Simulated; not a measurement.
# Tl4Mn8O8, PBE +U: a self-consistent calculation at fixed positions

Program: an electronic-structure code (development build), plane waves with its own PAW datasets. The cell is a known structure type with other elements put in, at an estimated volume. It was generated, and needn't be a real material.

## Input

Lengths are in Å, energies in eV and positions fractional. Keys for the starting density, mixing and convergence are left out.

```yaml
crystal:
  lattice:
    - [5.52427244, 6.05120278, 0.0]
    - [8.28640866, 3.02560189, -4.48140928]
    - [2.76213622, 9.07680467, -4.48140928]
  atoms:
    - { symbol: Tl, position: [0.343, 0.766, 0.016], spin: 0.0 }
    - { symbol: Tl, position: [0.843, 0.266, 0.516], spin: 0.0 }
    - { symbol: Tl, position: [0.157, 0.734, 0.484], spin: 0.0 }
    - { symbol: Tl, position: [0.657, 0.234, 0.984], spin: 0.0 }
    - { symbol: Mn, position: [0.0, 0.5, 0.5], spin: 4.5 }
    - { symbol: Mn, position: [0.5, 0.0, 0.0], spin: 4.5 }
    - { symbol: Mn, position: [0.25, 0.25, 0.75], spin: 4.5 }
    - { symbol: Mn, position: [0.75, 0.75, 0.25], spin: 4.5 }
    - { symbol: O, position: [0.364, 0.934, 0.47], spin: 0.0 }
    - { symbol: O, position: [0.864, 0.434, 0.97], spin: 0.0 }
    - { symbol: O, position: [0.078, 0.22, 0.184], spin: 0.0 }
    - { symbol: O, position: [0.578, 0.72, 0.684], spin: 0.0 }
    - { symbol: O, position: [0.136, 0.566, 0.03], spin: 0.0 }
    - { symbol: O, position: [0.636, 0.066, 0.53], spin: 0.0 }
    - { symbol: O, position: [0.422, 0.28, 0.316], spin: 0.0 }
    - { symbol: O, position: [0.922, 0.78, 0.816], spin: 0.0 }
    - { symbol: Mn, position: [0.25, 0.75, 0.75], spin: -4.5 }
    - { symbol: Mn, position: [0.75, 0.25, 0.25], spin: -4.5 }
    - { symbol: Mn, position: [0.0, 0.5, 0.0], spin: -4.5 }
    - { symbol: Mn, position: [0.5, 0.0, 0.5], spin: -4.5 }
kpoints:
  mp_grid: { grid: [5, 3, 3], shift: [0.0, 0.5, 0.5] }
magnetization:
  spin_polarized: true
scf:
  occupations: { method: fermi_dirac }
hamiltonian:
  pseudopotentials: { kind: paw }
  xc: pbe
  hubbard: { projectors: atomic, sites: [{ species: Mn, l: d, u_eff: 3.54 }] }
basis:
  ecutwfc: 420
```

## Result

- Free energy: -81490.2062 eV per cell, -4074.5103 eV per atom (its zero depends on the PAW datasets)
- Energy extrapolated to zero smearing: -81490.1368 eV per cell
- Valence electrons: 220
- k-points at the start of the run: 23
- Spin: collinear

Electrons near each atom are the smooth valence density's integral over a sphere (radii in Å: Tl 1.40, Mn 1.40, O 0.95). The spheres may overlap, only waves up to 11 Å⁻¹ are summed, and the values aren't ionic charges. The spin moments are the program's own, from other spheres that don't overlap.

| Atom | Electrons | Spin moment, μB |
|---|---|---|
| Tl 1 | 11.26 | 0.01 |
| Tl 2 | 11.26 | 0.01 |
| Tl 3 | 11.26 | 0.01 |
| Tl 4 | 11.26 | 0.01 |
| Mn 5 | 14.86 | 3.33 |
| Mn 6 | 14.86 | 3.33 |
| Mn 7 | 14.86 | 3.32 |
| Mn 8 | 14.86 | 3.32 |
| O 9 | 5.79 | 0.03 |
| O 10 | 5.79 | 0.03 |
| O 11 | 5.79 | 0.03 |
| O 12 | 5.79 | 0.03 |
| O 13 | 5.79 | 0.03 |
| O 14 | 5.79 | 0.03 |
| O 15 | 5.79 | 0.03 |
| O 16 | 5.79 | 0.03 |
| Mn 17 | 15.09 | -2.67 |
| Mn 18 | 15.09 | -2.67 |
| Mn 19 | 15.09 | -2.67 |
| Mn 20 | 15.09 | -2.67 |

Long-wave Fourier components of the smooth valence density, as its integral over the cell times exp(-iG·r), in electrons:

| h k l | d, Å | Re | Im |
|---|---|---|---|
| 1 1 2 | 5.015 | -35.2 | 0.00 |
| 1 0 1 | 5.015 | 35.2 | 0.00 |
| 1 2 1 | 4.703 | -32.6 | 0.00 |
| 1 1 0 | 4.703 | -32.6 | 0.00 |
| 0 1 1 | 4.481 | -27.0 | 0.00 |
| 2 1 3 | 3.026 | 3.72 | 0.00 |
| 0 0 2 | 3.017 | 31.6 | 0.00 |
| 0 2 0 | 3.017 | -31.6 | 0.00 |
| 2 3 3 | 3.017 | 31.6 | 0.00 |
| 2 1 1 | 3.017 | -31.6 | 0.00 |
| 2 3 1 | 2.762 | 58.8 | 0.00 |
| 1 2 3 | 2.679 | 64.3 | 0.00 |
| 1 -1 0 | 2.679 | -64.3 | 0.00 |
| 1 3 2 | 2.628 | -23.4 | 0.00 |

This state isn't known to be the ground state.
